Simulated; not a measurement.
# Li3In2Cl2O5, PBEsol: a self-consistent calculation at fixed positions

Program: an electronic-structure code (development build), plane waves with its own PAW datasets. The cell is a known structure type with other elements put in, then strained and with its atoms displaced. It was generated, and needn't be a real material.

## Input

Lengths are in Å, energies in eV and positions fractional. Keys for the starting density, mixing and convergence are left out.

```yaml
crystal:
  lattice:
    - [-0.00136, 3.598511, -0.03808]
    - [3.869638, -0.00136, 0.028483]
    - [1.847592, 1.914282, -11.208653]
  atoms:
    - { symbol: Li, position: [0.501065, 0.474987, 0.992564] }
    - { symbol: Li, position: [0.350071, 0.338617, 0.307975] }
    - { symbol: Li, position: [0.679314, 0.660301, 0.683925] }
    - { symbol: In, position: [0.112215, 0.06779, 0.84056] }
    - { symbol: In, position: [0.923662, 0.943458, 0.163492] }
    - { symbol: Cl, position: [0.188015, 0.199027, 0.595319] }
    - { symbol: Cl, position: [0.813258, 0.795413, 0.411148] }
    - { symbol: O, position: [0.557264, 0.116959, 0.816455] }
    - { symbol: O, position: [0.10172, 0.608362, 0.815906] }
    - { symbol: O, position: [0.412289, 0.89007, 0.182423] }
    - { symbol: O, position: [0.920503, 0.421954, 0.181049] }
    - { symbol: O, position: [0.009323, 0.024224, 0.99159] }
kpoints:
  mp_grid: { grid: [5, 5, 2], shift: [0.5, 0.0, 0.5] }
magnetization:
  spin_polarized: false
scf:
  occupations: { method: cold, width: 0.0182 }
  lower_state_search: "off"
hamiltonian:
  pseudopotentials: { kind: paw }
  xc: pbesol
basis:
  ecutwfc: 420
```

## Result

- Free energy: -16577.6157 eV per cell, -1381.4680 eV per atom (its zero depends on the PAW datasets)
- Energy extrapolated to zero smearing: -16577.6156 eV per cell
- Valence electrons: 79
- k-points at the start of the run: 25
- Spin: not polarised

Electrons near each atom are the smooth valence density's integral over a sphere (radii in Å: Li 1.40, In 1.40, Cl 1.28, O 0.95). The spheres may overlap, only waves up to 11 Å⁻¹ are summed, and the values aren't ionic charges.

| Atom | Electrons |
|---|---|
| Li 1 | 2.37 |
| Li 2 | 2.58 |
| Li 3 | 2.55 |
| In 4 | 14.13 |
| In 5 | 13.09 |
| Cl 6 | 6.11 |
| Cl 7 | 6.12 |
| O 8 | 5.97 |
| O 9 | 5.71 |
| O 10 | 5.82 |
| O 11 | 5.70 |
| O 12 | 5.92 |

Long-wave Fourier components of the smooth valence density, as its integral over the cell times exp(-iG·r), in electrons:

| h k l | d, Å | Re | Im |
|---|---|---|---|
| 0 0 1 | 11.201 | 18.0 | 0.51 |
| 0 0 2 | 5.601 | -15.1 | 0.49 |
| 0 1 0 | 3.822 | 19.3 | -0.98 |
| 0 1 1 | 3.803 | 18.2 | -1.18 |
| 0 0 3 | 3.734 | -24.4 | 1.55 |
| 1 0 1 | 3.564 | 18.3 | -3.19 |
| 1 0 0 | 3.541 | 17.7 | -3.07 |
| 0 1 -1 | 3.457 | 1.80 | -1.69 |
| 0 1 2 | 3.414 | 0.64 | -0.44 |
| 1 0 2 | 3.268 | 4.34 | 0.18 |
| 1 0 -1 | 3.215 | -1.39 | -0.76 |
| 0 1 -2 | 2.950 | -2.68 | -1.43 |
| 0 1 3 | 2.907 | -3.48 | -0.39 |
| 1 0 3 | 2.834 | -2.15 | 2.67 |

This state isn't known to be the ground state.
